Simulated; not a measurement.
# Ru3B2Ag, HSE06: a self-consistent calculation at fixed positions

Program: an electronic-structure code (development build), plane waves with its own PAW datasets. The cell is a known structure type with other elements put in, at an estimated volume. It was generated, and needn't be a real material.

## Input

Lengths are in Å, energies in eV and positions fractional. Keys for the starting density, mixing and convergence are left out.

```yaml
crystal:
  lattice:
    - [5.346133, 0.0, 0.0]
    - [-2.673066, 4.629888, 0.0]
    - [0.0, 0.0, 2.968999]
  atoms:
    - { symbol: Ru, position: [0.5, 0.0, 0.5] }
    - { symbol: Ru, position: [0.5, 0.5, 0.5] }
    - { symbol: Ru, position: [0.0, 0.5, 0.5] }
    - { symbol: B, position: [0.3333, 0.6667, 0.0] }
    - { symbol: B, position: [0.6666, 0.3333, 0.0] }
    - { symbol: Ag, position: [0.0, 0.0, 0.0] }
kpoints:
  mp_grid: { grid: [2, 2, 4], shift: [0, 0, 0] }
magnetization:
  spin_polarized: false
scf:
  occupations: { method: gaussian, width: 0.0233 }
hamiltonian:
  pseudopotentials: { kind: paw }
  xc: hse06
basis:
  ecutwfc: 420
```

## Result

The hybrid ran on the mesh above. Its free energy and density were then corrected to a 4×4×6 mesh, by adding the change that a PBE run showed between the two meshes.

- Free energy: -25545.8552 eV per cell, -4257.6425 eV per atom (its zero depends on the PAW datasets)
- Valence electrons: 73
- k-points at the start of the run: 9
- Spin: not polarised

Electrons near each atom are the smooth valence density's integral over a sphere (radii in Å: Ru 1.40, B 1.15, Ag 1.40). The spheres may overlap, only waves up to 11 Å⁻¹ are summed, and the values aren't ionic charges.

| Atom | Electrons |
|---|---|
| Ru 1 | 15.61 |
| Ru 2 | 15.61 |
| Ru 3 | 15.61 |
| B 4 | 3.29 |
| B 5 | 3.29 |
| Ag 6 | 18.03 |

Long-wave Fourier components of the smooth valence density, as its integral over the cell times exp(-iG·r), in electrons:

| h k l | d, Å | Re | Im |
|---|---|---|---|
| 0 1 0 | 4.630 | 0.95 | 0.00 |
| 1 0 0 | 4.630 | 0.94 | 0.00 |
| 1 -1 0 | 4.630 | 0.94 | 0.00 |
| 0 0 1 | 2.969 | -13.3 | 0.00 |
| 1 1 0 | 2.673 | 5.07 | 0.00 |
| 1 -2 0 | 2.673 | 5.07 | 0.00 |
| 2 -1 0 | 2.673 | 5.10 | 0.00 |
| 0 1 1 | 2.499 | 17.8 | 0.00 |
| 0 1 -1 | 2.499 | 17.8 | 0.00 |
| 1 0 1 | 2.499 | 17.8 | 0.00 |
| 1 0 -1 | 2.499 | 17.8 | 0.00 |
| 1 -1 1 | 2.499 | 17.8 | 0.00 |
| 1 -1 -1 | 2.499 | 17.8 | 0.00 |
| 0 2 0 | 2.315 | 30.9 | 0.00 |

This state isn't known to be the ground state.
